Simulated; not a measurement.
# H8Ru2Li4, r2SCAN: a self-consistent calculation at fixed positions

Program: an electronic-structure code (development build), plane waves with its own PAW datasets. The cell is a known structure type with other elements put in, at an estimated volume. It was generated, and needn't be a real material.

## Input

Lengths are in Å, energies in eV and positions fractional. Keys for the starting density, mixing and convergence are left out.

```yaml
crystal:
  lattice:
    - [3.394425, 4.075648, 0.0]
    - [3.394425, -4.075648, 0.0]
    - [0.0, 0.0, -4.674578]
  atoms:
    - { symbol: H, position: [0.277, 0.723, 0.515] }
    - { symbol: H, position: [0.723, 0.277, 0.015] }
    - { symbol: H, position: [0.723, 0.277, 0.485] }
    - { symbol: H, position: [0.277, 0.723, 0.985] }
    - { symbol: Ru, position: [0.135, 0.865, 0.75] }
    - { symbol: Ru, position: [0.865, 0.135, 0.25] }
    - { symbol: H, position: [0.8779, 0.6541, 0.75] }
    - { symbol: H, position: [0.1221, 0.3459, 0.25] }
    - { symbol: H, position: [0.6541, 0.8779, 0.25] }
    - { symbol: H, position: [0.3459, 0.1221, 0.75] }
    - { symbol: Li, position: [0.649, 0.931, 0.75] }
    - { symbol: Li, position: [0.351, 0.069, 0.25] }
    - { symbol: Li, position: [0.931, 0.649, 0.25] }
    - { symbol: Li, position: [0.069, 0.351, 0.75] }
kpoints:
  mp_grid: { grid: [4, 4, 4], shift: [0.5, 0.5, 0.5] }
magnetization:
  spin_polarized: false
scf:
  occupations: { method: fermi_dirac, width: 0.0116 }
  lower_state_search: "off"
hamiltonian:
  pseudopotentials: { kind: paw }
  xc: r2scan
basis:
  ecutwfc: 500
```

## Result

- Free energy: -12729.3031 eV per cell, -909.2359 eV per atom (its zero depends on the PAW datasets)
- Energy extrapolated to zero smearing: -12729.3023 eV per cell
- Valence electrons: 52
- k-points at the start of the run: 12
- Spin: not polarised

Electrons near each atom are the smooth valence density's integral over a sphere (radii in Å: H 0.66, Ru 1.40, Li 1.40). The spheres may overlap, only waves up to 11 Å⁻¹ are summed, and the values aren't ionic charges.

| Atom | Electrons |
|---|---|
| H 1 | 0.70 |
| H 2 | 0.70 |
| H 3 | 0.70 |
| H 4 | 0.70 |
| Ru 5 | 15.74 |
| Ru 6 | 15.74 |
| H 7 | 0.74 |
| H 8 | 0.74 |
| H 9 | 0.74 |
| H 10 | 0.74 |
| Li 11 | 2.85 |
| Li 12 | 2.85 |
| Li 13 | 2.85 |
| Li 14 | 2.85 |

Long-wave Fourier components of the smooth valence density, as its integral over the cell times exp(-iG·r), in electrons:

| h k l | d, Å | Re | Im |
|---|---|---|---|
| 0 1 0 | 5.217 | 18.9 | 0.00 |
| 1 0 0 | 5.217 | 18.9 | 0.00 |
| 1 -1 0 | 4.076 | -7.63 | 0.00 |
| 0 1 1 | 3.481 | -15.4 | 0.00 |
| 0 1 -1 | 3.481 | 15.4 | 0.00 |
| 1 0 1 | 3.481 | 15.4 | 0.00 |
| 1 0 -1 | 3.481 | -15.4 | 0.00 |
| 1 1 0 | 3.394 | 14.1 | 0.00 |
| 1 -1 1 | 3.072 | 15.1 | 0.00 |
| 1 -1 -1 | 3.072 | -15.1 | 0.00 |
| 0 2 0 | 2.608 | -3.78 | 0.00 |
| 2 0 0 | 2.608 | -3.78 | 0.00 |
| 1 -2 0 | 2.523 | -14.2 | 0.00 |
| 2 -1 0 | 2.523 | -14.2 | 0.00 |

This state isn't known to be the ground state.
